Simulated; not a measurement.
# TlBiS2, PBE: a self-consistent calculation at fixed positions

Program: an electronic-structure code (development build), plane waves with its own PAW datasets. The cell matches entry 2209681 of the Crystallography Open Database, at 0.972 times its volume per atom.

## Input

Lengths are in Å, energies in eV and positions fractional. Keys for the starting density, mixing and convergence are left out.

```yaml
crystal:
  lattice:
    - [2.032924, 3.521122, 0.0]
    - [-2.032924, 3.521122, 0.0]
    - [0.0, -2.347415, 7.222717]
  atoms:
    - { symbol: Tl, position: [0.5, 0.5, 0.5] }
    - { symbol: Bi, position: [0.0, 0.0, 0.0] }
    - { symbol: S, position: [0.2624, 0.2624, 0.7872] }
    - { symbol: S, position: [0.7376, 0.7376, 0.2128] }
kpoints:
  mp_grid: { grid: [5, 5, 3], shift: [0.0, 0.0, 0.5] }
magnetization:
  spin_polarized: false
scf:
  occupations: { method: fermi_dirac }
  lower_state_search: "off"
hamiltonian:
  pseudopotentials: { kind: paw }
  xc: pbe
basis:
  ecutwfc: 420
```

## Result

- Free energy: -25646.4484 eV per cell, -6411.6121 eV per atom (its zero depends on the PAW datasets)
- Energy extrapolated to zero smearing: -25646.4478 eV per cell
- Valence electrons: 40
- k-points at the start of the run: 24
- Spin: not polarised

Electrons near each atom are the smooth valence density's integral over a sphere (radii in Å: Tl 1.40, Bi 1.40, S 1.32). The spheres may overlap, only waves up to 11 Å⁻¹ are summed, and the values aren't ionic charges.

| Atom | Electrons |
|---|---|
| Tl 1 | 11.18 |
| Bi 2 | 12.66 |
| S 3 | 5.27 |
| S 4 | 5.27 |

Long-wave Fourier components of the smooth valence density, as its integral over the cell times exp(-iG·r), in electrons:

| h k l | d, Å | Re | Im |
|---|---|---|---|
| 0 0 1 | 7.223 | 4.09 | 0.00 |
| 0 0 2 | 3.611 | 11.3 | 0.00 |
| 1 0 0 | 3.475 | 0.51 | 0.00 |
| 0 1 0 | 3.475 | 0.51 | 0.00 |
| 1 1 -1 | 3.475 | 0.51 | 0.00 |
| 1 0 -1 | 3.349 | 10.2 | 0.00 |
| 0 1 -1 | 3.349 | 10.2 | 0.00 |
| 1 1 0 | 3.349 | 10.2 | 0.00 |
| 1 0 1 | 2.952 | 19.4 | 0.00 |
| 0 1 1 | 2.952 | 19.4 | 0.00 |
| 1 1 -2 | 2.952 | 19.4 | 0.00 |
| 1 0 -2 | 2.733 | -0.83 | 0.00 |
| 0 1 -2 | 2.733 | -0.83 | 0.00 |
| 1 1 1 | 2.733 | -0.83 | 0.00 |

This state isn't known to be the ground state.
